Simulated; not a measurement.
# BeCu, ωPBEh: a self-consistent calculation at fixed positions

Program: an electronic-structure code (development build), plane waves with its own PAW datasets. The cell is a known structure type with other elements put in, at an estimated volume. It was generated, and needn't be a real material.

## Input

Lengths are in Å, energies in eV and positions fractional. Keys for the starting density, mixing and convergence are left out.

```yaml
crystal:
  lattice:
    - [2.747741, 0.0, 0.0]
    - [0.0, 2.747741, 0.0]
    - [0.0, 0.0, 2.747741]
  atoms:
    - { symbol: Be, position: [0.0, 0.0, 0.0] }
    - { symbol: Cu, position: [0.5, 0.5, 0.5], spin: 1.0 }
kpoints:
  mp_grid: { grid: [4, 4, 4], shift: [0, 0, 0] }
magnetization:
  spin_polarized: true
scf:
  occupations: { method: gaussian, width: 0.0852 }
hamiltonian:
  pseudopotentials: { kind: paw }
  xc: wpbeh
basis:
  ecutwfc: 420
```

## Result

The hybrid ran on the mesh above. Its free energy and density were then corrected to a 7×7×7 mesh, by adding the change that a PBE run showed between the two meshes.

- Free energy: -6717.6644 eV per cell, -3358.8322 eV per atom (its zero depends on the PAW datasets)
- Valence electrons: 21
- Spin: collinear
- Total spin moment of the cell: about 0.1 μB

Electrons near each atom are the smooth valence density's integral over a sphere (radii in Å: Be 1.31, Cu 1.40). The spheres may overlap, only waves up to 11 Å⁻¹ are summed, and the values aren't ionic charges. The spin moments are the program's own, from other spheres that don't overlap.

| Atom | Electrons | Spin moment, μB |
|---|---|---|
| Be 1 | 2.01 | 0.03 |
| Cu 2 | 18.84 | 0.02 |

Long-wave Fourier components of the smooth valence density, as its integral over the cell times exp(-iG·r), in electrons:

| h k l | d, Å | Re | Im |
|---|---|---|---|
| 0 0 1 | 2.748 | -13.5 | 0.00 |
| 0 1 0 | 2.748 | -13.6 | 0.00 |
| 1 0 0 | 2.748 | -13.6 | 0.00 |
| 0 1 1 | 1.943 | 11.1 | 0.00 |
| 0 1 -1 | 1.943 | 11.1 | 0.00 |
| 1 0 1 | 1.943 | 11.1 | 0.00 |
| 1 0 -1 | 1.943 | 11.1 | 0.00 |
| 1 1 0 | 1.943 | 11.1 | 0.00 |
| 1 -1 0 | 1.943 | 11.1 | 0.00 |
| 1 1 1 | 1.586 | -9.25 | 0.00 |
| 1 1 -1 | 1.586 | -9.25 | 0.00 |
| 1 -1 1 | 1.586 | -9.25 | 0.00 |
| 1 -1 -1 | 1.586 | -9.25 | 0.00 |
| 0 0 2 | 1.374 | 7.67 | 0.00 |

This state isn't known to be the ground state.
